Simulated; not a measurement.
# PtF6Zn, PBE: a self-consistent calculation at fixed positions

Program: an electronic-structure code (development build), plane waves with its own PAW datasets. The cell matches entry 1536605 of the Crystallography Open Database, at 0.997 times its volume per atom.

## Input

Lengths are in Å, energies in eV and positions fractional. Keys for the starting density, mixing and convergence are left out.

```yaml
crystal:
  lattice:
    - [2.487338, 4.308189, 0.0]
    - [-2.487338, 4.308189, 0.0]
    - [0.0, -2.872126, 4.601744]
  atoms:
    - { symbol: Pt, position: [0.0, 0.0, 0.0] }
    - { symbol: F, position: [0.234, 0.644, 0.745] }
    - { symbol: F, position: [0.867, 0.234, 0.745] }
    - { symbol: F, position: [0.644, 0.867, 0.745] }
    - { symbol: F, position: [0.766, 0.356, 0.255] }
    - { symbol: F, position: [0.133, 0.766, 0.255] }
    - { symbol: F, position: [0.356, 0.133, 0.255] }
    - { symbol: Zn, position: [0.5, 0.5, 0.5] }
kpoints:
  mp_grid: { grid: [5, 5, 4], shift: [0.5, 0.5, 0.0] }
magnetization:
  spin_polarized: false
scf:
  occupations: { method: fermi_dirac }
  lower_state_search: "off"
hamiltonian:
  pseudopotentials: { kind: paw }
  xc: pbe
basis:
  ecutwfc: 420
```

## Result

- Free energy: -20688.5839 eV per cell, -2586.0730 eV per atom (its zero depends on the PAW datasets)
- Energy extrapolated to zero smearing: -20688.5839 eV per cell
- Valence electrons: 72
- k-points at the start of the run: 51
- Spin: not polarised

Electrons near each atom are the smooth valence density's integral over a sphere (radii in Å: Pt 1.40, F 0.96, Zn 1.40). The spheres may overlap, only waves up to 11 Å⁻¹ are summed, and the values aren't ionic charges.

| Atom | Electrons |
|---|---|
| Pt 1 | 18.04 |
| F 2 | 6.78 |
| F 3 | 6.78 |
| F 4 | 6.78 |
| F 5 | 6.78 |
| F 6 | 6.78 |
| F 7 | 6.78 |
| Zn 8 | 11.98 |

Long-wave Fourier components of the smooth valence density, as its integral over the cell times exp(-iG·r), in electrons:

| h k l | d, Å | Re | Im |
|---|---|---|---|
| 0 0 1 | 4.602 | 2.83 | 0.00 |
| 0 1 0 | 4.113 | 5.51 | 0.00 |
| 1 0 0 | 4.113 | 5.51 | 0.00 |
| 1 1 -1 | 4.113 | 5.51 | 0.00 |
| 0 1 -1 | 3.655 | 27.6 | 0.00 |
| 1 0 -1 | 3.655 | 27.6 | 0.00 |
| 1 1 0 | 3.655 | 27.6 | 0.00 |
| 0 1 1 | 2.694 | 11.9 | 0.00 |
| 1 0 1 | 2.694 | 11.9 | 0.00 |
| 1 1 -2 | 2.694 | 11.9 | 0.00 |
| 1 -1 0 | 2.487 | 3.27 | 0.00 |
| 1 2 -1 | 2.487 | 3.27 | 0.00 |
| 2 1 -1 | 2.487 | 3.27 | 0.00 |
| 0 1 -2 | 2.325 | -0.84 | 0.00 |

This state isn't known to be the ground state.
